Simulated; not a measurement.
# Au2Mn2Te8, PBE: a self-consistent calculation at fixed positions

Program: an electronic-structure code (development build), plane waves with its own PAW datasets. The cell is a known structure type with other elements put in, at an estimated volume. It was generated, and needn't be a real material.

## Input

Lengths are in Å, energies in eV and positions fractional. Keys for the starting density, mixing and convergence are left out.

```yaml
crystal:
  lattice:
    - [7.469512, 0.0, 0.0]
    - [0.0, 6.349409, 0.0]
    - [-2.387012, 0.0, 7.084679]
  atoms:
    - { symbol: Au, position: [0.5, 0.5, 0.0] }
    - { symbol: Au, position: [0.5, 0.0, 0.5] }
    - { symbol: Mn, position: [0.0, 0.5, 0.5] }
    - { symbol: Mn, position: [0.0, 0.0, 0.0] }
    - { symbol: Te, position: [0.878, 0.767, 0.66] }
    - { symbol: Te, position: [0.122, 0.267, 0.84] }
    - { symbol: Te, position: [0.122, 0.233, 0.34] }
    - { symbol: Te, position: [0.878, 0.733, 0.16] }
    - { symbol: Te, position: [0.304, 0.651, 0.615] }
    - { symbol: Te, position: [0.696, 0.151, 0.885] }
    - { symbol: Te, position: [0.696, 0.349, 0.385] }
    - { symbol: Te, position: [0.304, 0.849, 0.115] }
kpoints:
  mp_grid: { grid: [3, 3, 3], shift: [0.0, 0.5, 0.5] }
magnetization:
  spin_polarized: false
scf:
  occupations: { method: fermi_dirac, width: 0.0358 }
  lower_state_search: "off"
hamiltonian:
  pseudopotentials: { kind: paw }
  xc: pbe
basis:
  ecutwfc: 420
```

## Result

- Free energy: -89932.5021 eV per cell, -7494.3752 eV per atom (its zero depends on the PAW datasets)
- Energy extrapolated to zero smearing: -89932.4698 eV per cell
- Valence electrons: 196
- k-points at the start of the run: 10
- Spin: not polarised

Electrons near each atom are the smooth valence density's integral over a sphere (radii in Å: Au 1.40, Mn 1.40, Te 1.40). The spheres may overlap, only waves up to 11 Å⁻¹ are summed, and the values aren't ionic charges.

| Atom | Electrons |
|---|---|
| Au 1 | 17.70 |
| Au 2 | 17.70 |
| Mn 3 | 15.18 |
| Mn 4 | 15.18 |
| Te 5 | 14.05 |
| Te 6 | 14.05 |
| Te 7 | 14.05 |
| Te 8 | 14.05 |
| Te 9 | 14.08 |
| Te 10 | 14.08 |
| Te 11 | 14.08 |
| Te 12 | 14.08 |

Long-wave Fourier components of the smooth valence density, as its integral over the cell times exp(-iG·r), in electrons:

| h k l | d, Å | Re | Im |
|---|---|---|---|
| 1 0 0 | 7.079 | 15.4 | 0.00 |
| 0 1 1 | 4.728 | 13.7 | 0.00 |
| 0 1 -1 | 4.728 | 13.7 | 0.00 |
| 1 1 0 | 4.726 | 3.80 | 0.00 |
| 1 -1 0 | 4.726 | -3.80 | 0.00 |
| 1 1 -1 | 4.387 | 66.3 | 0.00 |
| 1 -1 -1 | 4.387 | 66.3 | 0.00 |
| 1 0 -2 | 3.671 | -5.60 | 0.00 |
| 1 1 1 | 3.594 | 23.6 | 0.00 |
| 1 -1 1 | 3.594 | 23.6 | 0.00 |
| 0 0 2 | 3.542 | 36.8 | 0.00 |
| 2 0 0 | 3.539 | 18.0 | 0.00 |
| 1 1 -2 | 3.178 | 0.36 | 0.00 |
| 1 -1 -2 | 3.178 | -0.36 | 0.00 |

This state isn't known to be the ground state.
